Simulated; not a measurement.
# PdMn, r2SCAN: a self-consistent calculation at fixed positions

Program: an electronic-structure code (development build), plane waves with its own PAW datasets. The cell matches entry 1522069 of the Crystallography Open Database, at 1.002 times its volume per atom.

## Input

Lengths are in Å, energies in eV and positions fractional. Keys for the starting density, mixing and convergence are left out.

```yaml
crystal:
  lattice:
    - [2.734342, 0.0, 0.0]
    - [0.0, 2.734342, 0.0]
    - [0.0, 0.0, 2.734342]
  atoms:
    - { symbol: Pd, position: [0.5, 0.5, 0.5] }
    - { symbol: Mn, position: [0.0, 0.0, 0.0] }
kpoints:
  mp_grid: { grid: [7, 7, 7], shift: [0.5, 0.5, 0.5] }
magnetization:
  spin_polarized: false
scf:
  occupations: { method: fermi_dirac, width: 0.0218 }
  lower_state_search: "off"
hamiltonian:
  pseudopotentials: { kind: paw }
  xc: r2scan
basis:
  ecutwfc: 500
```

## Result

- Free energy: -10886.7101 eV per cell, -5443.3550 eV per atom (its zero depends on the PAW datasets)
- Energy extrapolated to zero smearing: -10886.7061 eV per cell
- Valence electrons: 33
- k-points at the start of the run: 20
- Spin: not polarised

Electrons near each atom are the smooth valence density's integral over a sphere (radii in Å: Pd 1.40, Mn 1.40). The spheres may overlap, only waves up to 11 Å⁻¹ are summed, and the values aren't ionic charges.

| Atom | Electrons |
|---|---|
| Pd 1 | 18.36 |
| Mn 2 | 15.81 |

Long-wave Fourier components of the smooth valence density, as its integral over the cell times exp(-iG·r), in electrons:

| h k l | d, Å | Re | Im |
|---|---|---|---|
| 0 0 1 | 2.734 | -0.91 | 0.00 |
| 0 1 0 | 2.734 | -0.91 | 0.00 |
| 1 0 0 | 2.734 | -0.91 | 0.00 |
| 0 1 1 | 1.933 | 14.2 | 0.00 |
| 0 1 -1 | 1.933 | 14.2 | 0.00 |
| 1 0 1 | 1.933 | 14.2 | 0.00 |
| 1 0 -1 | 1.933 | 14.2 | 0.00 |
| 1 1 0 | 1.933 | 14.2 | 0.00 |
| 1 -1 0 | 1.933 | 14.2 | 0.00 |
| 1 1 1 | 1.579 | 0.86 | 0.00 |
| 1 1 -1 | 1.579 | 0.86 | 0.00 |
| 1 -1 1 | 1.579 | 0.86 | 0.00 |
| 1 -1 -1 | 1.579 | 0.86 | 0.00 |
| 0 0 2 | 1.367 | 7.70 | 0.00 |

This state isn't known to be the ground state.
